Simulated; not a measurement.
# TmNiSb, PBE: a self-consistent calculation at fixed positions

Program: an electronic-structure code (development build), plane waves with its own PAW datasets. The cell is strained, with displaced atoms. It was generated, and needn't be a real material.

## Input

Lengths are in Å, energies in eV and positions fractional. Keys for the starting density, mixing and convergence are left out.

```yaml
crystal:
  lattice:
    - [0.027453, 3.287473, 3.267166]
    - [3.218046, 0.03316, 3.261459]
    - [3.20531, 3.26903, 0.045896]
  atoms:
    - { symbol: Tm, position: [0.470038, 0.534019, 0.532917] }
    - { symbol: Ni, position: [0.234077, 0.27796, 0.235521] }
    - { symbol: Sb, position: [0.055716, 0.991273, 0.984895] }
kpoints:
  mp_grid: { grid: [5, 5, 5], shift: [0.0, 0.5, 0.5] }
magnetization:
  spin_polarized: false
scf:
  occupations: { method: fermi_dirac }
  lower_state_search: "off"
hamiltonian:
  pseudopotentials: { kind: paw }
  xc: pbe
basis:
  ecutwfc: 420
```

## Result

- Free energy: -25237.3523 eV per cell, -8412.4508 eV per atom (its zero depends on the PAW datasets)
- Energy extrapolated to zero smearing: -25237.1265 eV per cell
- Valence electrons: 56
- k-points at the start of the run: 63
- Spin: not polarised

Electrons near each atom are the smooth valence density's integral over a sphere (radii in Å: Tm 1.40, Ni 1.38, Sb 1.40). The spheres may overlap, only waves up to 11 Å⁻¹ are summed, and the values aren't ionic charges.

| Atom | Electrons |
|---|---|
| Tm 1 | 20.92 |
| Ni 2 | 17.61 |
| Sb 3 | 13.20 |

Long-wave Fourier components of the smooth valence density, as its integral over the cell times exp(-iG·r), in electrons:

| h k l | d, Å | Re | Im |
|---|---|---|---|
| 1 1 1 | 3.774 | -7.15 | 17.0 |
| 1 0 0 | 3.732 | -5.99 | -21.8 |
| 0 1 0 | 3.724 | -9.38 | -10.4 |
| 0 0 1 | 3.704 | -5.44 | -10.2 |
| 1 0 1 | 3.261 | 11.8 | -5.41 |
| 1 1 0 | 3.241 | 11.4 | -2.10 |
| 0 1 1 | 3.198 | 10.1 | -4.09 |
| 2 1 1 | 2.317 | 30.8 | -2.83 |
| 1 2 1 | 2.291 | 30.0 | -8.49 |
| 1 1 2 | 2.288 | 30.1 | -5.03 |
| 0 1 -1 | 2.281 | 31.0 | -3.43 |
| 1 -1 0 | 2.278 | 29.4 | 5.60 |
| 1 0 -1 | 2.262 | 29.5 | 2.21 |
| 2 1 2 | 1.975 | -3.84 | -9.75 |

This state isn't known to be the ground state.
